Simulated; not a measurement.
# Rb3F6Tl, a composed functional: a self-consistent calculation at fixed positions

Program: an electronic-structure code (development build), plane waves with its own PAW datasets. The cell is strained, with displaced atoms. It was generated, and needn't be a real material.

## Input

Lengths are in Å, energies in eV and positions fractional. Keys for the starting density, mixing and convergence are left out.

```yaml
crystal:
  lattice:
    - [0.037368, 6.819474, -0.005804]
    - [6.583189, 0.037368, 0.101855]
    - [3.236734, 3.432612, -4.580623]
  atoms:
    - { symbol: Rb, position: [0.493527, 0.515513, 0.002827] }
    - { symbol: F, position: [0.217908, 0.205672, 0.565457] }
    - { symbol: F, position: [0.791071, 0.780406, 0.410489] }
    - { symbol: Rb, position: [0.75755, 0.255255, 0.492636] }
    - { symbol: Rb, position: [0.25344, 0.751332, 0.512184] }
    - { symbol: F, position: [0.982508, 0.290979, 0.003124] }
    - { symbol: F, position: [0.26995, 0.984187, 0.014308] }
    - { symbol: F, position: [0.998704, 0.71625, 0.9927] }
    - { symbol: F, position: [0.707407, 0.991054, 0.991461] }
    - { symbol: Tl, position: [0.99135, 0.983522, 0.014065] }
kpoints:
  mp_grid: { grid: [2, 2, 2], shift: [0, 0, 0] }
magnetization:
  spin_polarized: false
scf:
  occupations: { method: fermi_dirac, width: 0.0347 }
hamiltonian:
  pseudopotentials: { kind: paw }
  xc: { exchange: pbesol, correlation: pbesol, exx: { coeff: 0.098 } }
basis:
  ecutwfc: 420
```

## Result

The hybrid ran on the mesh above. Its free energy and density were then corrected to a 4×4×4 mesh, by adding the change that a PBEsol run showed between the two meshes.

- Free energy: -25793.5926 eV per cell, -2579.3593 eV per atom (its zero depends on the PAW datasets)
- Valence electrons: 82
- k-points at the start of the run: 8
- Spin: not polarised

Electrons near each atom are the smooth valence density's integral over a sphere (radii in Å: Rb 1.40, F 0.96, Tl 1.40). The spheres may overlap, only waves up to 11 Å⁻¹ are summed, and the values aren't ionic charges.

| Atom | Electrons |
|---|---|
| Rb 1 | 7.45 |
| F 2 | 6.73 |
| F 3 | 6.84 |
| Rb 4 | 7.47 |
| Rb 5 | 7.48 |
| F 6 | 6.76 |
| F 7 | 6.80 |
| F 8 | 6.86 |
| F 9 | 6.75 |
| Tl 10 | 12.71 |

Long-wave Fourier components of the smooth valence density, as its integral over the cell times exp(-iG·r), in electrons:

| h k l | d, Å | Re | Im |
|---|---|---|---|
| 1 0 1 | 5.495 | 17.3 | 0.49 |
| 1 0 0 | 5.484 | 17.4 | 0.77 |
| 0 1 0 | 5.444 | 16.7 | 2.89 |
| 0 1 1 | 5.285 | 15.9 | 2.18 |
| 1 1 1 | 4.762 | 10.2 | 1.70 |
| 1 -1 0 | 4.709 | 9.62 | -0.61 |
| 0 0 1 | 4.627 | 17.8 | -1.66 |
| 2 0 1 | 3.410 | 35.4 | 0.11 |
| 1 1 0 | 3.354 | 7.08 | -0.19 |
| 1 -1 1 | 3.340 | 5.04 | -0.92 |
| 0 2 1 | 3.290 | 34.3 | 3.19 |
| 1 1 2 | 3.284 | 4.81 | -3.64 |
| 1 -1 -1 | 3.262 | 5.71 | 2.27 |
| 2 1 1 | 2.900 | -6.44 | -1.09 |

This state isn't known to be the ground state.
